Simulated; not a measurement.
# ErMg5FeAlF5, r2SCAN: a self-consistent calculation at fixed positions

Program: an electronic-structure code (development build), plane waves with its own PAW datasets. The cell is a stack of two films. It was generated, and needn't be a real material.

## Input

Lengths are in Å, energies in eV and positions fractional. Keys for the starting density, mixing and convergence are left out.

```yaml
crystal:
  lattice:
    - [5.285012, 0.008484, -0.055936]
    - [0.090044, -4.734442, 0.053139]
    - [-0.087839, -0.096188, 8.368155]
  atoms:
    - { symbol: Er, position: [0.69525, 0.598265, 0.105881] }
    - { symbol: Mg, position: [0.174475, 0.590704, 0.26747] }
    - { symbol: Mg, position: [0.684053, 0.586597, 0.44646] }
    - { symbol: Mg, position: [0.44011, 0.128515, 0.357619] }
    - { symbol: Mg, position: [0.184874, 0.087331, 0.086158] }
    - { symbol: Mg, position: [0.930501, 0.107882, 0.360042] }
    - { symbol: Fe, position: [0.182308, 0.891719, 0.71095] }
    - { symbol: Al, position: [0.659858, 0.401445, 0.695257] }
    - { symbol: F, position: [0.90851, 0.641747, 0.710828] }
    - { symbol: F, position: [0.437728, 0.168069, 0.726702] }
    - { symbol: F, position: [0.542753, 0.525617, 0.886011] }
    - { symbol: F, position: [0.449903, 0.602464, 0.594194] }
    - { symbol: F, position: [0.904878, 0.174484, 0.823006] }
kpoints:
  mp_grid: { grid: [4, 4, 2], shift: [0.5, 0.5, 0.0] }
magnetization:
  spin_polarized: false
scf:
  occupations: { method: fermi_dirac }
  lower_state_search: standard
hamiltonian:
  pseudopotentials: { kind: paw }
  xc: r2scan
basis:
  ecutwfc: 500
```

## Result

- Free energy: -30803.0049 eV per cell, -2369.4619 eV per atom (its zero depends on the PAW datasets)
- Energy extrapolated to zero smearing: -30802.7565 eV per cell
- Valence electrons: 126
- k-points at the start of the run: 16
- Spin: not polarised

Electrons near each atom are the smooth valence density's integral over a sphere (radii in Å: Er 1.40, Mg 1.40, Fe 1.40, Al 1.40, F 0.96). The spheres may overlap, only waves up to 11 Å⁻¹ are summed, and the values aren't ionic charges.

| Atom | Electrons |
|---|---|
| Er 1 | 20.13 |
| Mg 2 | 9.21 |
| Mg 3 | 9.90 |
| Mg 4 | 9.19 |
| Mg 5 | 8.94 |
| Mg 6 | 9.20 |
| Fe 7 | 15.61 |
| Al 8 | 5.29 |
| F 9 | 6.83 |
| F 10 | 6.88 |
| F 11 | 6.84 |
| F 12 | 6.90 |
| F 13 | 6.73 |

Long-wave Fourier components of the smooth valence density, as its integral over the cell times exp(-iG·r), in electrons:

| h k l | d, Å | Re | Im |
|---|---|---|---|
| 0 0 1 | 8.365 | -2.25 | -0.06 |
| 1 0 0 | 5.283 | -5.17 | 3.37 |
| 0 1 0 | 4.734 | -9.26 | 9.87 |
| 1 0 -1 | 4.511 | -6.80 | 5.39 |
| 1 0 1 | 4.424 | 10.6 | 7.50 |
| 0 0 2 | 4.183 | -21.9 | -7.48 |
| 0 1 1 | 4.161 | -9.61 | 9.06 |
| 0 1 -1 | 4.080 | -3.19 | -9.13 |
| 1 1 0 | 3.557 | 12.7 | -29.1 |
| 1 -1 0 | 3.495 | 23.2 | -28.5 |
| 1 0 -2 | 3.314 | -9.26 | 16.6 |
| 1 1 1 | 3.277 | -4.64 | 1.01 |
| 1 1 -1 | 3.270 | -1.08 | -27.9 |
| 1 -1 -1 | 3.261 | 1.90 | 2.82 |

This state isn't known to be the ground state.
